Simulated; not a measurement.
# Rb3Cl6Sc, r2SCAN: a self-consistent calculation at fixed positions

Program: an electronic-structure code (development build), plane waves with its own PAW datasets. The cell is a slab in vacuum. It was generated, and needn't be a real material.

## Input

Lengths are in Å, energies in eV and positions fractional. Keys for the starting density, mixing and convergence are left out.

```yaml
crystal:
  lattice:
    - [7.385887, 0.0, 0.0]
    - [3.730469, -6.417592, 0.0]
    - [0.0, 0.0, 21.66066325]
  atoms:
    - { symbol: Rb, position: [0.368342, 0.370788, 0.45910562] }
    - { symbol: Rb, position: [0.045473, 0.042333, 0.60066932] }
    - { symbol: Rb, position: [0.691443, 0.717838, 0.5404556] }
    - { symbol: Cl, position: [0.87213, 0.892183, 0.45900898] }
    - { symbol: Cl, position: [0.088286, 0.523046, 0.60758358] }
    - { symbol: Cl, position: [0.542344, 0.516906, 0.59652182] }
    - { symbol: Cl, position: [0.367357, 0.867295, 0.45288088] }
    - { symbol: Cl, position: [0.53473, 0.078444, 0.59818639] }
    - { symbol: Cl, position: [0.888079, 0.331156, 0.45522451] }
    - { symbol: Sc, position: [0.036207, 0.036044, 0.39241642] }
kpoints:
  mp_grid: { grid: [3, 3, 1], shift: [0.0, 0.0, 0.0] }
magnetization:
  spin_polarized: false
scf:
  occupations: { method: fermi_dirac }
  lower_state_search: "off"
hamiltonian:
  pseudopotentials: { kind: paw }
  xc: r2scan
efield:
  axis: 3
  dipole_correction: true
basis:
  ecutwfc: 500
```

## Result

- Free energy: -18489.9438 eV per cell, -1848.9944 eV per atom (its zero depends on the PAW datasets)
- Energy extrapolated to zero smearing: -18489.7905 eV per cell
- Valence electrons: 80
- k-points at the start of the run: 5
- Spin: not polarised

Electrons near each atom are the smooth valence density's integral over a sphere (radii in Å: Rb 1.40, Cl 1.28, Sc 1.40). The spheres may overlap, only waves up to 11 Å⁻¹ are summed, and the values aren't ionic charges.

| Atom | Electrons |
|---|---|
| Rb 1 | 7.43 |
| Rb 2 | 7.42 |
| Rb 3 | 7.67 |
| Cl 4 | 6.22 |
| Cl 5 | 6.12 |
| Cl 6 | 6.18 |
| Cl 7 | 6.23 |
| Cl 8 | 6.17 |
| Cl 9 | 6.24 |
| Sc 10 | 9.48 |

Long-wave Fourier components of the smooth valence density, as its integral over the cell times exp(-iG·r), in electrons:

| h k l | d, Å | Re | Im |
|---|---|---|---|
| 0 0 1 | 21.661 | -69.3 | 5.28 |
| 0 0 2 | 10.830 | 42.3 | -6.78 |
| 0 0 3 | 7.220 | -11.0 | 2.72 |
| 1 1 0 | 6.418 | 6.29 | -4.77 |
| 0 1 0 | 6.418 | 8.48 | -0.29 |
| 1 0 0 | 6.386 | 6.32 | 1.06 |
| 1 1 1 | 6.153 | -7.32 | -1.85 |
| 1 1 -1 | 6.153 | -1.27 | 10.1 |
| 0 1 1 | 6.153 | -8.22 | -7.00 |
| 0 1 -1 | 6.153 | -4.91 | 5.90 |
| 1 0 1 | 6.125 | -5.96 | -7.62 |
| 1 0 -1 | 6.125 | -2.31 | 3.90 |
| 1 1 2 | 5.521 | 3.49 | 6.92 |
| 1 1 -2 | 5.521 | -4.70 | -11.9 |

This state isn't known to be the ground state.
